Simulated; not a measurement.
# K2Os2Sb2, PBE: a self-consistent calculation at fixed positions

Program: an electronic-structure code (development build), plane waves with its own PAW datasets. The cell is a known structure type with other elements put in, at an estimated volume. It was generated, and needn't be a real material.

## Input

Lengths are in Å, energies in eV and positions fractional. Keys for the starting density, mixing and convergence are left out.

```yaml
crystal:
  lattice:
    - [4.523493, 0.0, 0.0]
    - [-2.261746, 3.917464, 0.0]
    - [0.0, 0.0, 10.461823]
  atoms:
    - { symbol: K, position: [0.0, 0.0, 0.0] }
    - { symbol: K, position: [0.0, 0.0, 0.5] }
    - { symbol: Os, position: [0.3333, 0.6667, 0.75] }
    - { symbol: Os, position: [0.6666, 0.3333, 0.25] }
    - { symbol: Sb, position: [0.3333, 0.6667, 0.25] }
    - { symbol: Sb, position: [0.6666, 0.3333, 0.75] }
kpoints:
  mp_grid: { grid: [5, 5, 2], shift: [0.0, 0.0, 0.0] }
magnetization:
  spin_polarized: false
scf:
  occupations: { method: fermi_dirac }
  lower_state_search: "off"
hamiltonian:
  pseudopotentials: { kind: paw }
  xc: pbe
basis:
  ecutwfc: 420
```

## Result

- Free energy: -38810.2144 eV per cell, -6468.3691 eV per atom (its zero depends on the PAW datasets)
- Energy extrapolated to zero smearing: -38810.1366 eV per cell
- Valence electrons: 80
- k-points at the start of the run: 18
- Spin: not polarised

Electrons near each atom are the smooth valence density's integral over a sphere (radii in Å: K 1.40, Os 1.40, Sb 1.40). The spheres may overlap, only waves up to 11 Å⁻¹ are summed, and the values aren't ionic charges.

| Atom | Electrons |
|---|---|
| K 1 | 7.84 |
| K 2 | 7.84 |
| Os 3 | 14.71 |
| Os 4 | 14.71 |
| Sb 5 | 13.26 |
| Sb 6 | 13.26 |

Long-wave Fourier components of the smooth valence density, as its integral over the cell times exp(-iG·r), in electrons:

| h k l | d, Å | Re | Im |
|---|---|---|---|
| 0 0 2 | 5.231 | -36.6 | 0.00 |
| 0 1 0 | 3.917 | -9.75 | 0.00 |
| 1 0 0 | 3.917 | -9.77 | -0.01 |
| 1 -1 0 | 3.917 | -9.77 | -0.01 |
| 0 1 1 | 3.669 | -1.12 | 0.00 |
| 0 1 -1 | 3.669 | 1.12 | 0.00 |
| 1 0 1 | 3.669 | 1.12 | 0.00 |
| 1 0 -1 | 3.669 | -1.12 | 0.00 |
| 1 -1 1 | 3.669 | -1.12 | 0.00 |
| 1 -1 -1 | 3.669 | 1.12 | 0.00 |
| 0 1 2 | 3.136 | 29.1 | 0.00 |
| 0 1 -2 | 3.136 | 29.1 | 0.00 |
| 1 0 2 | 3.136 | 29.1 | 0.01 |
| 1 0 -2 | 3.136 | 29.1 | 0.01 |

This state isn't known to be the ground state.
